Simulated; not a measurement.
# Ba2Zn2F8, a composed functional: a self-consistent calculation at fixed positions

Program: an electronic-structure code (development build), plane waves with its own PAW datasets. The cell matches entry 2104460 of the Crystallography Open Database, at 1.028 times its volume per atom.

## Input

Lengths are in Å, energies in eV and positions fractional. Keys for the starting density, mixing and convergence are left out.

```yaml
crystal:
  lattice:
    - [2.11492765, 7.324444, 0.0]
    - [2.11492765, -7.324444, 0.0]
    - [0.0, 0.0, -5.89040176]
  atoms:
    - { symbol: Ba, position: [0.85236, 0.14764, 0.53918] }
    - { symbol: Ba, position: [0.14764, 0.85236, 0.03918] }
    - { symbol: Zn, position: [0.41313, 0.58687, 0.0] }
    - { symbol: Zn, position: [0.58687, 0.41313, 0.5] }
    - { symbol: F, position: [0.3025, 0.6975, 0.7993] }
    - { symbol: F, position: [0.6975, 0.3025, 0.2993] }
    - { symbol: F, position: [0.3337, 0.6663, 0.2713] }
    - { symbol: F, position: [0.6663, 0.3337, 0.7713] }
    - { symbol: F, position: [0.4709, 0.5291, 0.6744] }
    - { symbol: F, position: [0.5291, 0.4709, 0.1744] }
    - { symbol: F, position: [0.9235, 0.0765, 0.9879] }
    - { symbol: F, position: [0.0765, 0.9235, 0.4879] }
kpoints:
  mp_grid: { grid: [5, 5, 3], shift: [0.0, 0.0, 0.5] }
magnetization:
  spin_polarized: false
scf:
  occupations: { method: fermi_dirac }
  lower_state_search: "off"
hamiltonian:
  pseudopotentials: { kind: paw }
  xc:
    exchange: { pbe: { weight: 1.0, kappa: 1.296, mu: 0.2194 } }
    correlation: pbesol
total_charge: -2
basis:
  ecutwfc: 420
```

## Result

- Free energy: -25077.9903 eV per cell, -2089.8325 eV per atom (its zero depends on the PAW datasets)
- Energy extrapolated to zero smearing: -25077.9296 eV per cell
- Valence electrons: 102
- k-points at the start of the run: 18
- Spin: not polarised

Electrons near each atom are the smooth valence density's integral over a sphere (radii in Å: Ba 1.40, Zn 1.40, F 0.96). The spheres may overlap, only waves up to 11 Å⁻¹ are summed, and the values aren't ionic charges.

| Atom | Electrons |
|---|---|
| Ba 1 | 7.43 |
| Ba 2 | 7.43 |
| Zn 3 | 11.79 |
| Zn 4 | 11.79 |
| F 5 | 6.77 |
| F 6 | 6.77 |
| F 7 | 6.76 |
| F 8 | 6.76 |
| F 9 | 6.77 |
| F 10 | 6.77 |
| F 11 | 6.73 |
| F 12 | 6.73 |

Long-wave Fourier components of the smooth valence density, as its integral over the cell times exp(-iG·r), in electrons:

| h k l | d, Å | Re | Im |
|---|---|---|---|
| 1 -1 0 | 7.324 | 8.78 | 0.00 |
| 1 -1 1 | 4.590 | -4.10 | 16.0 |
| 1 -1 -1 | 4.590 | 4.10 | 16.0 |
| 0 1 0 | 4.064 | -21.5 | 0.00 |
| 1 0 0 | 4.064 | -21.5 | 0.00 |
| 2 -2 0 | 3.662 | -16.8 | 0.00 |
| 0 1 1 | 3.345 | -0.37 | 11.3 |
| 0 1 -1 | 3.345 | 0.37 | 11.3 |
| 1 0 1 | 3.345 | 0.37 | -11.3 |
| 1 0 -1 | 3.345 | -0.37 | -11.3 |
| 1 -2 0 | 3.197 | 6.59 | 0.00 |
| 2 -1 0 | 3.197 | 6.59 | 0.00 |
| 2 -2 1 | 3.110 | -5.74 | 23.0 |
| 2 -2 -1 | 3.110 | 5.74 | 23.0 |

This state isn't known to be the ground state.
